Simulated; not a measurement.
# Tm3SiMn3Sn2, a composed functional: a self-consistent calculation at fixed positions

Program: an electronic-structure code (development build), plane waves with its own PAW datasets. The cell is a slab in vacuum. It was generated, and needn't be a real material.

## Input

Lengths are in Å, energies in eV and positions fractional. Keys for the starting density, mixing and convergence are left out.

```yaml
crystal:
  lattice:
    - [8.185943, 0.0, 0.0]
    - [2.896152, 6.247218, 0.0]
    - [0.0, 0.0, 19.54650966]
  atoms:
    - { symbol: Tm, position: [0.29963, 0.535893, 0.56513975] }
    - { symbol: Tm, position: [0.188493, 0.096554, 0.53746363] }
    - { symbol: Tm, position: [0.908726, 0.622798, 0.48562237] }
    - { symbol: Si, position: [0.896755, 0.071707, 0.47748545] }
    - { symbol: Mn, position: [0.241712, 0.775595, 0.43486025] }
    - { symbol: Mn, position: [0.544237, 0.085599, 0.53244671] }
    - { symbol: Mn, position: [0.72336, 0.38628, 0.5596495] }
    - { symbol: Sn, position: [0.253645, 0.370106, 0.45893588] }
    - { symbol: Sn, position: [0.509036, 0.75779, 0.49685494] }
kpoints:
  mp_grid: { grid: [3, 3, 1], shift: [0.0, 0.0, 0.0] }
magnetization:
  spin_polarized: false
scf:
  occupations: { method: cold, width: 0.0123 }
  lower_state_search: "off"
hamiltonian:
  pseudopotentials: { kind: paw }
  xc: { exchange: slater, correlation: lda }
efield:
  axis: 3
  dipole_correction: true
  amplitude: 0.242
basis:
  ecutwfc: 420
```

## Result

- Free energy: -61922.9656 eV per cell, -6880.3295 eV per atom (its zero depends on the PAW datasets)
- Energy extrapolated to zero smearing: -61922.9654 eV per cell
- Valence electrons: 146
- k-points at the start of the run: 5
- Spin: not polarised

Electrons near each atom are the smooth valence density's integral over a sphere (radii in Å: Tm 1.40, Si 1.40, Mn 1.40, Sn 1.40). The spheres may overlap, only waves up to 11 Å⁻¹ are summed, and the values aren't ionic charges.

| Atom | Electrons |
|---|---|
| Tm 1 | 21.11 |
| Tm 2 | 21.12 |
| Tm 3 | 20.95 |
| Si 4 | 2.99 |
| Mn 5 | 14.26 |
| Mn 6 | 14.22 |
| Mn 7 | 14.10 |
| Sn 8 | 12.66 |
| Sn 9 | 12.59 |

Long-wave Fourier components of the smooth valence density, as its integral over the cell times exp(-iG·r), in electrons:

| h k l | d, Å | Re | Im |
|---|---|---|---|
| 0 0 1 | 19.547 | -139 | 10.3 |
| 0 0 2 | 9.773 | 118 | -18.8 |
| 1 0 0 | 7.427 | -6.19 | -34.5 |
| 1 0 1 | 6.942 | 4.71 | 25.4 |
| 1 0 -1 | 6.942 | 6.31 | 37.8 |
| 0 0 3 | 6.516 | -88.9 | 24.2 |
| 1 1 0 | 6.247 | -6.46 | -1.48 |
| 0 1 0 | 6.247 | -19.2 | 6.48 |
| 1 1 1 | 5.951 | 9.00 | 5.36 |
| 1 1 -1 | 5.951 | 7.78 | -1.05 |
| 0 1 1 | 5.951 | 27.2 | -9.50 |
| 0 1 -1 | 5.951 | 7.45 | -3.17 |
| 1 0 2 | 5.913 | -2.44 | -12.1 |
| 1 0 -2 | 5.913 | -4.79 | -34.9 |

This state isn't known to be the ground state.
